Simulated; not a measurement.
# Pb4Te2O10, a composed functional: a self-consistent calculation at fixed positions

Program: an electronic-structure code (development build), plane waves with its own PAW datasets. The cell is strained, with displaced atoms. It was generated, and needn't be a real material.

## Input

Lengths are in Å, energies in eV and positions fractional. Keys for the starting density, mixing and convergence are left out.

```yaml
crystal:
  lattice:
    - [-0.007734, 5.678411, -0.001285]
    - [3.620248, -2.845359, 5.431683]
    - [3.867188, 2.83516, -5.433979]
  atoms:
    - { symbol: Pb, position: [0.328441, 0.670785, 0.986896] }
    - { symbol: Pb, position: [0.654485, 0.830386, 0.489029] }
    - { symbol: Pb, position: [0.64256, 0.31719, 0.004269] }
    - { symbol: Pb, position: [0.343188, 0.1772, 0.492538] }
    - { symbol: Te, position: [0.009245, 0.006483, 0.010118] }
    - { symbol: Te, position: [0.985517, 0.492856, 0.499087] }
    - { symbol: O, position: [0.225533, 0.020118, 0.13047] }
    - { symbol: O, position: [0.378073, 0.50323, 0.395109] }
    - { symbol: O, position: [0.78634, 0.981037, 0.858204] }
    - { symbol: O, position: [0.666929, 0.525521, 0.62688] }
    - { symbol: O, position: [0.735531, 0.794203, 0.126241] }
    - { symbol: O, position: [0.050175, 0.695483, 0.377738] }
    - { symbol: O, position: [0.30563, 0.207089, 0.866336] }
    - { symbol: O, position: [0.952851, 0.283228, 0.610262] }
    - { symbol: O, position: [0.136429, 0.767725, 0.754751] }
    - { symbol: O, position: [0.86036, 0.243623, 0.241056] }
kpoints:
  mp_grid: { grid: [4, 3, 3], shift: [0.0, 0.5, 0.0] }
magnetization:
  spin_polarized: false
scf:
  occupations: { method: fermi_dirac, width: 0.0261 }
  lower_state_search: "off"
hamiltonian:
  pseudopotentials: { kind: paw }
  xc: { exchange: rpbe, correlation: pbe }
basis:
  ecutwfc: 420
```

## Result

- Free energy: -67346.4256 eV per cell, -4209.1516 eV per atom (its zero depends on the PAW datasets)
- Energy extrapolated to zero smearing: -67346.4256 eV per cell
- Valence electrons: 148
- k-points at the start of the run: 19
- Spin: not polarised

Electrons near each atom are the smooth valence density's integral over a sphere (radii in Å: Pb 1.40, Te 1.40, O 0.95). The spheres may overlap, only waves up to 11 Å⁻¹ are summed, and the values aren't ionic charges.

| Atom | Electrons |
|---|---|
| Pb 1 | 11.78 |
| Pb 2 | 11.92 |
| Pb 3 | 11.91 |
| Pb 4 | 11.85 |
| Te 5 | 15.71 |
| Te 6 | 15.40 |
| O 7 | 5.91 |
| O 8 | 5.69 |
| O 9 | 5.72 |
| O 10 | 5.87 |
| O 11 | 5.72 |
| O 12 | 5.74 |
| O 13 | 5.70 |
| O 14 | 5.71 |
| O 15 | 5.73 |
| O 16 | 5.78 |

Long-wave Fourier components of the smooth valence density, as the integral over the cell of the density times exp(-iG·r), in electrons:

| h k l | d, Å | Re | Im |
|---|---|---|---|
| 0 0 1 | 6.234 | -1.25 | -0.85 |
| 0 1 0 | 6.097 | 1.31 | -1.00 |
| 0 1 -1 | 5.432 | 24.1 | 0.42 |
| 1 -1 1 | 5.033 | 13.7 | -2.80 |
| 1 0 0 | 5.032 | 11.8 | 0.52 |
| 1 -1 0 | 4.530 | 5.83 | -2.58 |
| 1 0 1 | 4.518 | -1.29 | -3.53 |
| 0 1 1 | 3.743 | 24.2 | -1.06 |
| 1 0 -1 | 3.503 | -3.07 | -1.68 |
| 1 -1 2 | 3.499 | 0.59 | -0.95 |
| 1 -2 1 | 3.455 | -0.72 | -3.37 |
| 1 1 0 | 3.449 | 4.32 | -0.04 |
| 0 1 -2 | 3.291 | -0.16 | -0.25 |
| 0 2 -1 | 3.230 | -0.31 | -0.75 |

This state isn't known to be the ground state.
